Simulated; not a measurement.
# Sr3As3Na3, PBEsol: a self-consistent calculation at fixed positions

Program: an electronic-structure code (development build), plane waves with its own PAW datasets. The cell is strained, with displaced atoms. It was generated, and needn't be a real material.

## Input

Lengths are in Å, energies in eV and positions fractional. Keys for the starting density, mixing and convergence are left out.

```yaml
crystal:
  lattice:
    - [3.842172, 6.45172, -0.142351]
    - [-3.940461, 6.508466, -0.147481]
    - [0.003004, -0.097999, 4.517842]
  atoms:
    - { symbol: Sr, position: [0.58683, 0.412125, 0.509414] }
    - { symbol: Sr, position: [0.423693, 0.993535, 0.509814] }
    - { symbol: Sr, position: [0.008042, 0.587906, 0.50495] }
    - { symbol: As, position: [0.995292, 0.001606, 0.505247] }
    - { symbol: As, position: [0.32416, 0.331298, 0.998781] }
    - { symbol: As, position: [0.667353, 0.661056, 0.993382] }
    - { symbol: Na, position: [0.23868, 0.768816, 0.000504] }
    - { symbol: Na, position: [0.757518, 0.998333, 0.009715] }
    - { symbol: Na, position: [0.997509, 0.248905, 0.005027] }
kpoints:
  mp_grid: { grid: [3, 3, 4], shift: [0.0, 0.0, 0.5] }
magnetization:
  spin_polarized: false
scf:
  occupations: { method: fermi_dirac, width: 0.0131 }
  lower_state_search: "off"
hamiltonian:
  pseudopotentials: { kind: paw }
  xc: pbesol
basis:
  ecutwfc: 420
```

## Result

- Free energy: -29351.0331 eV per cell, -3261.2259 eV per atom (its zero depends on the PAW datasets)
- Energy extrapolated to zero smearing: -29351.0331 eV per cell
- Valence electrons: 102
- k-points at the start of the run: 18
- Spin: not polarised

Electrons near each atom are the smooth valence density's integral over a sphere (radii in Å: Sr 1.40, As 1.40, Na 1.40). The spheres may overlap, only waves up to 11 Å⁻¹ are summed, and the values aren't ionic charges.

| Atom | Electrons |
|---|---|
| Sr 1 | 8.06 |
| Sr 2 | 8.06 |
| Sr 3 | 8.07 |
| As 4 | 14.09 |
| As 5 | 14.09 |
| As 6 | 14.09 |
| Na 7 | 8.40 |
| Na 8 | 8.42 |
| Na 9 | 8.42 |

Long-wave Fourier components of the smooth valence density, as the integral over the cell of the density times exp(-iG·r), in electrons:

| h k l | d, Å | Re | Im |
|---|---|---|---|
| 0 1 0 | 6.714 | 3.24 | -0.12 |
| 1 0 0 | 6.627 | 3.89 | 0.26 |
| 1 1 0 | 6.475 | 2.62 | -0.22 |
| 0 0 1 | 4.514 | 15.4 | 1.33 |
| 1 -1 0 | 3.891 | 20.7 | 2.96 |
| 1 2 0 | 3.799 | 21.6 | 4.41 |
| 0 1 -1 | 3.788 | -10.8 | 0.07 |
| 1 1 -1 | 3.782 | -12.6 | -1.58 |
| 1 0 -1 | 3.769 | -10.3 | 0.00 |
| 2 1 0 | 3.751 | 21.5 | -0.03 |
| 0 1 1 | 3.706 | -11.6 | -0.84 |
| 1 0 1 | 3.694 | -10.0 | -1.14 |
| 1 1 1 | 3.629 | -11.0 | -1.66 |
| 0 2 0 | 3.357 | 3.60 | 1.40 |

This state isn't known to be the ground state.
